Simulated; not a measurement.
# BSiC4H8Cl, a composed functional: a self-consistent calculation at fixed positions

Program: an electronic-structure code (development build), plane waves with its own PAW datasets. The system is an isolated atom, molecule or cluster in a periodic box.

## Input

Lengths are in Å, energies in eV and positions fractional. Keys for the starting density, mixing and convergence are left out.

```yaml
crystal:
  lattice:
    - [14.366351, 0.0, 0.0]
    - [0.0, 19.766186, 0.0]
    - [0.0, 0.0, 13.133991]
  atoms:
    - { symbol: B, position: [0.444384678, 0.655074039, 0.526562729] }
    - { symbol: Si, position: [0.530987681, 0.578152689, 0.540082176] }
    - { symbol: C, position: [0.498547055, 0.503134162, 0.500338339] }
    - { symbol: C, position: [0.473305375, 0.440089429, 0.473407953] }
    - { symbol: C, position: [0.542645046, 0.384756753, 0.479865412] }
    - { symbol: C, position: [0.483919389, 0.319069059, 0.488784072] }
    - { symbol: H, position: [0.379853335, 0.657121297, 0.575333842] }
    - { symbol: Cl, position: [0.467179943, 0.723917066, 0.433825101] }
    - { symbol: H, position: [0.620146665, 0.590293356, 0.584505092] }
    - { symbol: H, position: [0.403907909, 0.431166758, 0.440456475] }
    - { symbol: H, position: [0.580755101, 0.39060702, 0.546001438] }
    - { symbol: H, position: [0.578924793, 0.380622318, 0.415494908] }
    - { symbol: H, position: [0.426713799, 0.317325331, 0.437761379] }
    - { symbol: H, position: [0.531207298, 0.276082934, 0.474960875] }
    - { symbol: H, position: [0.457619037, 0.315228376, 0.566233789] }
kpoints:
  mp_grid: { grid: [1, 1, 1], shift: [0.0, 0.0, 0.0] }
magnetization:
  spin_polarized: false
scf:
  occupations: { method: cold, width: 0.0119 }
  lower_state_search: "off"
hamiltonian:
  pseudopotentials: { kind: paw }
  xc: { exchange: { rpw86: 0.83, rpbe: 0.17 }, correlation: lda }
basis:
  ecutwfc: 420
```

## Result

- Free energy: -3103.7554 eV per cell, -206.9170 eV per atom (its zero depends on the PAW datasets)
- Energy extrapolated to zero smearing: -3103.7554 eV per cell
- Valence electrons: 38
- k-points at the start of the run: 1
- Spin: not polarised

Electrons near each atom are the smooth valence density's integral over a sphere (radii in Å: B 1.15, Si 1.40, C 1.06, H 0.66, Cl 1.28). The spheres may overlap, only waves up to 11 Å⁻¹ are summed, and the values aren't ionic charges.

| Atom | Electrons |
|---|---|
| B 1 | 3.11 |
| Si 2 | 4.24 |
| C 3 | 4.36 |
| C 4 | 4.57 |
| C 5 | 4.86 |
| C 6 | 4.63 |
| H 7 | 0.86 |
| Cl 8 | 6.25 |
| H 9 | 0.79 |
| H 10 | 0.87 |
| H 11 | 0.96 |
| H 12 | 1.01 |
| H 13 | 0.93 |
| H 14 | 0.88 |
| H 15 | 0.90 |

Long-wave Fourier components of the smooth valence density, as its integral over the cell times exp(-iG·r), in electrons:

| h k l | d, Å | Re | Im |
|---|---|---|---|
| 0 1 0 | 19.766 | -23.1 | 0.46 |
| 1 0 0 | 14.366 | -35.2 | -1.88 |
| 0 0 1 | 13.134 | -35.3 | -2.52 |
| 1 1 0 | 11.621 | 23.4 | -0.02 |
| 1 -1 0 | 11.621 | 19.2 | 0.13 |
| 0 1 1 | 10.939 | 21.7 | 0.50 |
| 0 1 -1 | 10.939 | 21.6 | -0.06 |
| 0 2 0 | 9.883 | -2.02 | 4.05 |
| 1 0 1 | 9.694 | 32.0 | 4.30 |
| 1 0 -1 | 9.694 | 33.5 | -0.87 |
| 1 1 1 | 8.703 | -21.7 | -1.42 |
| 1 1 -1 | 8.703 | -22.1 | 0.20 |
| 1 -1 1 | 8.703 | -17.4 | 0.44 |
| 1 -1 -1 | 8.703 | -18.8 | 0.44 |

This state isn't known to be the ground state.
